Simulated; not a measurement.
# Nd2O3, PBE: a self-consistent calculation at fixed positions

Program: an electronic-structure code (development build), plane waves with its own PAW datasets. The cell is disordered. It was generated, and needn't be a real material.

## Input

Lengths are in Å, energies in eV and positions fractional. Keys for the starting density, mixing and convergence are left out.

```yaml
crystal:
  lattice:
    - [4.196708, -0.356156, 0.101012]
    - [0.628278, 3.737447, -0.586511]
    - [-0.596003, 0.761581, 5.083117]
  atoms:
    - { symbol: Nd, position: [0.690126, 0.01463, 0.515374] }
    - { symbol: Nd, position: [0.500822, 0.519261, 0.007281] }
    - { symbol: O, position: [0.969521, 0.498271, 0.748585] }
    - { symbol: O, position: [0.221316, 0.671443, 0.563765] }
    - { symbol: O, position: [0.200931, 0.037709, 0.797242] }
kpoints:
  mp_grid: { grid: [4, 5, 4], shift: [0.5, 0.0, 0.5] }
magnetization:
  spin_polarized: false
scf:
  occupations: { method: fermi_dirac }
  lower_state_search: "off"
hamiltonian:
  pseudopotentials: { kind: paw }
  xc: pbe
basis:
  ecutwfc: 420
```

## Result

- Free energy: -16358.5539 eV per cell, -3271.7108 eV per atom (its zero depends on the PAW datasets)
- Energy extrapolated to zero smearing: -16358.0787 eV per cell
- Valence electrons: 46
- k-points at the start of the run: 40
- Spin: not polarised

Electrons near each atom are the smooth valence density's integral over a sphere (radii in Å: Nd 1.40, O 0.95). The spheres may overlap, only waves up to 11 Å⁻¹ are summed, and the values aren't ionic charges.

| Atom | Electrons |
|---|---|
| Nd 1 | 11.64 |
| Nd 2 | 11.64 |
| O 3 | 5.59 |
| O 4 | 5.53 |
| O 5 | 5.55 |

Long-wave Fourier components of the smooth valence density, as the integral over the cell of the density times exp(-iG·r), in electrons:

| h k l | d, Å | Re | Im |
|---|---|---|---|
| 0 0 1 | 5.146 | -3.39 | 13.4 |
| 1 0 0 | 4.178 | -4.96 | -0.48 |
| 0 1 0 | 3.823 | -2.40 | 3.38 |
| 1 0 -1 | 3.419 | -9.69 | -10.5 |
| 0 1 -1 | 3.095 | -9.89 | -2.36 |
| 1 0 1 | 3.093 | -0.38 | 2.66 |
| 0 1 1 | 3.043 | -10.2 | -2.66 |
| 1 1 0 | 2.932 | 3.96 | 2.71 |
| 1 -1 0 | 2.721 | -2.66 | 2.73 |
| 1 1 -1 | 2.646 | 1.00 | -6.59 |
| 0 0 2 | 2.573 | 6.11 | -2.02 |
| 1 -1 -1 | 2.461 | 7.99 | -2.29 |
| 1 1 1 | 2.459 | 6.72 | -11.3 |
| 1 -1 1 | 2.354 | 13.2 | -8.98 |

This state isn't known to be the ground state. Spin polarisation was switched off, and a magnetic state may lie much lower.
